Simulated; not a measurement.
# Cs3Te3Ag15S6, PBEsol: a self-consistent calculation at fixed positions

Program: an electronic-structure code (development build), plane waves with its own PAW datasets. The cell is a slab in vacuum. It was generated, and needn't be a real material.

## Input

Lengths are in Å, energies in eV and positions fractional. Keys for the starting density, mixing and convergence are left out.

```yaml
crystal:
  lattice:
    - [11.195735, 0.0, 0.0]
    - [0.128537, 4.220414, 0.0]
    - [0.0, 0.0, 28.00416246]
  atoms:
    - { symbol: Cs, position: [0.51844, 0.409466, 0.38777512] }
    - { symbol: Cs, position: [0.553091, 0.34595, 0.54074591] }
    - { symbol: Cs, position: [0.566243, 0.296734, 0.68769511] }
    - { symbol: Te, position: [0.037408, 0.46623, 0.38020373] }
    - { symbol: Te, position: [0.053682, 0.371468, 0.5341956] }
    - { symbol: Te, position: [0.069051, 0.303648, 0.69150957] }
    - { symbol: Ag, position: [0.002667, 0.944556, 0.30352631] }
    - { symbol: Ag, position: [0.033847, 0.845155, 0.46141638] }
    - { symbol: Ag, position: [0.059326, 0.81704, 0.61964907] }
    - { symbol: Ag, position: [0.227192, 0.958442, 0.3884189] }
    - { symbol: Ag, position: [0.264392, 0.856622, 0.54513477] }
    - { symbol: Ag, position: [0.27236, 0.810515, 0.69647369] }
    - { symbol: Ag, position: [0.213217, 0.483487, 0.31233873] }
    - { symbol: Ag, position: [0.224383, 0.403126, 0.46338917] }
    - { symbol: Ag, position: [0.250851, 0.337516, 0.61418329] }
    - { symbol: Ag, position: [0.81536, 0.952309, 0.38215791] }
    - { symbol: Ag, position: [0.844381, 0.833263, 0.53978828] }
    - { symbol: Ag, position: [0.896319, 0.750994, 0.6927193] }
    - { symbol: Ag, position: [0.819245, 0.465895, 0.3061268] }
    - { symbol: Ag, position: [0.855188, 0.447079, 0.46080729] }
    - { symbol: Ag, position: [0.870984, 0.321406, 0.61909073] }
    - { symbol: S, position: [0.329817, 0.98327, 0.30562599] }
    - { symbol: S, position: [0.341798, 0.929455, 0.45983189] }
    - { symbol: S, position: [0.39206, 0.820478, 0.60953979] }
    - { symbol: S, position: [0.684674, 0.980697, 0.31112815] }
    - { symbol: S, position: [0.700034, 0.915222, 0.46472241] }
    - { symbol: S, position: [0.737597, 0.853664, 0.61807219] }
kpoints:
  mp_grid: { grid: [2, 4, 1], shift: [0.0, 0.0, 0.0] }
magnetization:
  spin_polarized: false
scf:
  occupations: { method: fermi_dirac }
  lower_state_search: "off"
hamiltonian:
  pseudopotentials: { kind: paw }
  xc: pbesol
efield:
  axis: 3
  dipole_correction: true
  amplitude: 0.283
basis:
  ecutwfc: 420
```

## Result

- Free energy: -155607.3074 eV per cell, -5763.2336 eV per atom (its zero depends on the PAW datasets)
- Energy extrapolated to zero smearing: -155607.2270 eV per cell
- Valence electrons: 396
- k-points at the start of the run: 6
- Spin: not polarised

Electrons near each atom are the smooth valence density's integral over a sphere (radii in Å: Cs 1.40, Te 1.40, Ag 1.40, S 1.32). The spheres may overlap, only waves up to 11 Å⁻¹ are summed, and the values aren't ionic charges.

| Atom | Electrons |
|---|---|
| Cs 1 | 6.69 |
| Cs 2 | 6.70 |
| Cs 3 | 6.68 |
| Te 4 | 14.07 |
| Te 5 | 14.09 |
| Te 6 | 14.10 |
| Ag 7 | 17.87 |
| Ag 8 | 18.08 |
| Ag 9 | 18.02 |
| Ag 10 | 18.15 |
| Ag 11 | 18.15 |
| Ag 12 | 17.87 |
| Ag 13 | 18.08 |
| Ag 14 | 18.20 |
| Ag 15 | 18.03 |
| Ag 16 | 18.02 |
| Ag 17 | 18.03 |
| Ag 18 | 18.02 |
| Ag 19 | 17.96 |
| Ag 20 | 18.04 |
| Ag 21 | 18.06 |
| S 22 | 5.18 |
| S 23 | 5.40 |
| S 24 | 5.32 |
| S 25 | 5.16 |
| S 26 | 5.19 |
| S 27 | 5.27 |

Long-wave Fourier components of the smooth valence density, as the integral over the cell of the density times exp(-iG·r), in electrons:

| h k l | d, Å | Re | Im |
|---|---|---|---|
| 0 0 1 | 28.004 | -271 | -2.02 |
| 0 0 2 | 14.002 | 30.8 | -0.59 |
| 1 0 0 | 11.191 | 128 | -37.4 |
| 1 0 1 | 10.392 | -73.3 | 22.6 |
| 1 0 -1 | 10.392 | -98.9 | 30.6 |
| 0 0 3 | 9.335 | 89.9 | 4.51 |
| 1 0 2 | 8.742 | -3.79 | -3.09 |
| 1 0 -2 | 8.742 | 16.8 | -7.80 |
| 1 0 3 | 7.168 | 29.4 | -5.84 |
| 1 0 -3 | 7.168 | 33.2 | -7.17 |
| 0 0 4 | 7.001 | -34.5 | -1.93 |
| 1 0 4 | 5.935 | -1.22 | 8.18 |
| 1 0 -4 | 5.935 | -15.0 | 0.97 |
| 0 0 5 | 5.601 | -49.5 | -8.56 |

This state isn't known to be the ground state.
